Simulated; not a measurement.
# Cu2F4, PBE +U: a self-consistent calculation at fixed positions

Program: an electronic-structure code (development build), plane waves with its own PAW datasets. The cell is a slab in vacuum. It was generated, and needn't be a real material.

## Input

Lengths are in Å, energies in eV and positions fractional. Keys for the starting density, mixing and convergence are left out.

```yaml
crystal:
  lattice:
    - [6.578072, 0.0, 0.0]
    - [0.455723, -3.238853, 0.0]
    - [0.0, 0.0, 16.035497]
  atoms:
    - { symbol: Cu, position: [0.595445, 0.049118, 0.169716], spin: 1.0 }
    - { symbol: Cu, position: [0.079092, 0.567945, 0.151906], spin: 1.0 }
    - { symbol: F, position: [0.894271, 0.966277, 0.172373] }
    - { symbol: F, position: [0.102836, 0.571007, 0.040488] }
    - { symbol: F, position: [0.308518, 0.127027, 0.149985] }
    - { symbol: F, position: [0.592671, 0.464216, 0.078154] }
kpoints:
  mp_grid: { grid: [3, 6, 1], shift: [0.0, 0.5, 0.0] }
magnetization:
  spin_polarized: true
  magnetic_field: -234.23
scf:
  occupations: { method: fermi_dirac }
hamiltonian:
  pseudopotentials: { kind: paw }
  xc: pbe
  hubbard:
    projectors: all-electron-ortho-atomic
    sites: [{ species: Cu, l: d, u: 2.7, j: 0.86 }]
basis:
  ecutwfc: 420
```

## Result

- Free energy: -16477.6368 eV per cell, -2746.2728 eV per atom (its zero depends on the PAW datasets)
- Energy extrapolated to zero smearing: -16477.6000 eV per cell
- Valence electrons: 66
- k-points at the start of the run: 9
- Spin: collinear
- Total spin moment of the cell: about -2.0 μB

Electrons near each atom are the smooth valence density's integral over a sphere (radii in Å: Cu 1.40, F 0.96). The spheres may overlap, only waves up to 11 Å⁻¹ are summed, and the values aren't ionic charges. The spin moments are the program's own, from other spheres that don't overlap.

| Atom | Electrons | Spin moment, μB |
|---|---|---|
| Cu 1 | 18.47 | -0.51 |
| Cu 2 | 19.44 | -0.59 |
| F 3 | 6.79 | -0.07 |
| F 4 | 6.58 | -0.34 |
| F 5 | 6.68 | -0.09 |
| F 6 | 6.55 | -0.24 |

Long-wave Fourier components of the smooth valence density, as its integral over the cell times exp(-iG·r), in electrons:

| h k l | d, Å | Re | Im |
|---|---|---|---|
| 0 0 1 | 16.035 | 40.3 | -48.3 |
| 0 0 2 | 8.018 | -11.5 | -53.3 |
| 1 0 0 | 6.514 | 3.53 | -0.96 |
| 1 0 1 | 6.035 | 4.28 | -3.72 |
| 1 0 -1 | 6.035 | 2.02 | -1.14 |
| 0 0 3 | 5.345 | -40.6 | -16.1 |
| 1 0 2 | 5.056 | 0.97 | -6.35 |
| 1 0 -2 | 5.056 | 2.78 | -2.02 |
| 1 0 3 | 4.132 | -3.93 | -4.03 |
| 1 0 -3 | 4.132 | 4.05 | -0.67 |
| 0 0 4 | 4.009 | -25.7 | 22.8 |
| 1 0 4 | 3.414 | -4.02 | 2.47 |
| 1 0 -4 | 3.414 | 2.69 | 1.36 |
| 2 0 0 | 3.257 | 14.4 | -27.6 |

This state isn't known to be the ground state.
